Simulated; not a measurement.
# Ti2Mn4O8, PBEsol: a self-consistent calculation at fixed positions

Program: an electronic-structure code (development build), plane waves with its own PAW datasets. The cell matches entry 9005232 of the Crystallography Open Database, at 1.005 times its volume per atom.

## Input

Lengths are in Å, energies in eV and positions fractional. Keys for the starting density, mixing and convergence are left out.

```yaml
crystal:
  lattice:
    - [0.0, 4.34686031, 4.34686031]
    - [4.34686031, 0.0, 4.34686031]
    - [4.34686031, 4.34686031, 0.0]
  atoms:
    - { symbol: Ti, position: [0.125, 0.125, 0.125] }
    - { symbol: Ti, position: [0.875, 0.875, 0.875] }
    - { symbol: Mn, position: [0.5, 0.5, 0.5] }
    - { symbol: Mn, position: [0.0, 0.5, 0.5] }
    - { symbol: Mn, position: [0.5, 0.5, 0.0] }
    - { symbol: Mn, position: [0.5, 0.0, 0.5] }
    - { symbol: O, position: [0.2611, 0.2611, 0.2611] }
    - { symbol: O, position: [0.2833, 0.7389, 0.7389] }
    - { symbol: O, position: [0.2611, 0.2611, 0.7167] }
    - { symbol: O, position: [0.7389, 0.2833, 0.7389] }
    - { symbol: O, position: [0.7167, 0.2611, 0.2611] }
    - { symbol: O, position: [0.7389, 0.7389, 0.7389] }
    - { symbol: O, position: [0.2611, 0.7167, 0.2611] }
    - { symbol: O, position: [0.7389, 0.7389, 0.2833] }
kpoints:
  mp_grid: { grid: [4, 4, 4], shift: [0.0, 0.0, 0.0] }
magnetization:
  spin_polarized: false
scf:
  occupations: { method: gaussian, width: 0.2314 }
  lower_state_search: "off"
hamiltonian:
  pseudopotentials: { kind: paw }
  xc: pbesol
basis:
  ecutwfc: 420
```

## Result

- Free energy: -24910.1390 eV per cell, -1779.2956 eV per atom (its zero depends on the PAW datasets)
- Energy extrapolated to zero smearing: -24909.7736 eV per cell
- Valence electrons: 132
- k-points at the start of the run: 8
- Spin: not polarised

Electrons near each atom are the smooth valence density's integral over a sphere (radii in Å: Ti 1.40, Mn 1.40, O 0.95). The spheres may overlap, only waves up to 11 Å⁻¹ are summed, and the values aren't ionic charges.

| Atom | Electrons |
|---|---|
| Ti 1 | 11.01 |
| Ti 2 | 11.01 |
| Mn 3 | 14.72 |
| Mn 4 | 14.72 |
| Mn 5 | 14.72 |
| Mn 6 | 14.72 |
| O 7 | 5.62 |
| O 8 | 5.62 |
| O 9 | 5.62 |
| O 10 | 5.62 |
| O 11 | 5.62 |
| O 12 | 5.62 |
| O 13 | 5.62 |
| O 14 | 5.62 |

Long-wave Fourier components of the smooth valence density, as its integral over the cell times exp(-iG·r), in electrons:

| h k l | d, Å | Re | Im |
|---|---|---|---|
| 0 0 1 | 5.019 | -16.7 | 0.00 |
| 0 1 0 | 5.019 | -16.7 | 0.00 |
| 1 0 0 | 5.019 | -16.7 | 0.00 |
| 1 1 1 | 5.019 | 16.7 | 0.00 |
| 0 1 -1 | 3.074 | 15.3 | 0.00 |
| 1 0 -1 | 3.074 | 15.3 | 0.00 |
| 1 1 2 | 3.074 | -15.3 | 0.00 |
| 1 2 1 | 3.074 | -15.3 | 0.00 |
| 1 -1 0 | 3.074 | 15.3 | 0.00 |
| 2 1 1 | 3.074 | -15.3 | 0.00 |
| 0 1 2 | 2.621 | -27.1 | 0.00 |
| 0 2 1 | 2.621 | -27.1 | 0.00 |
| 1 0 2 | 2.621 | -27.1 | 0.00 |
| 1 2 2 | 2.621 | -27.1 | 0.00 |

This state isn't known to be the ground state.
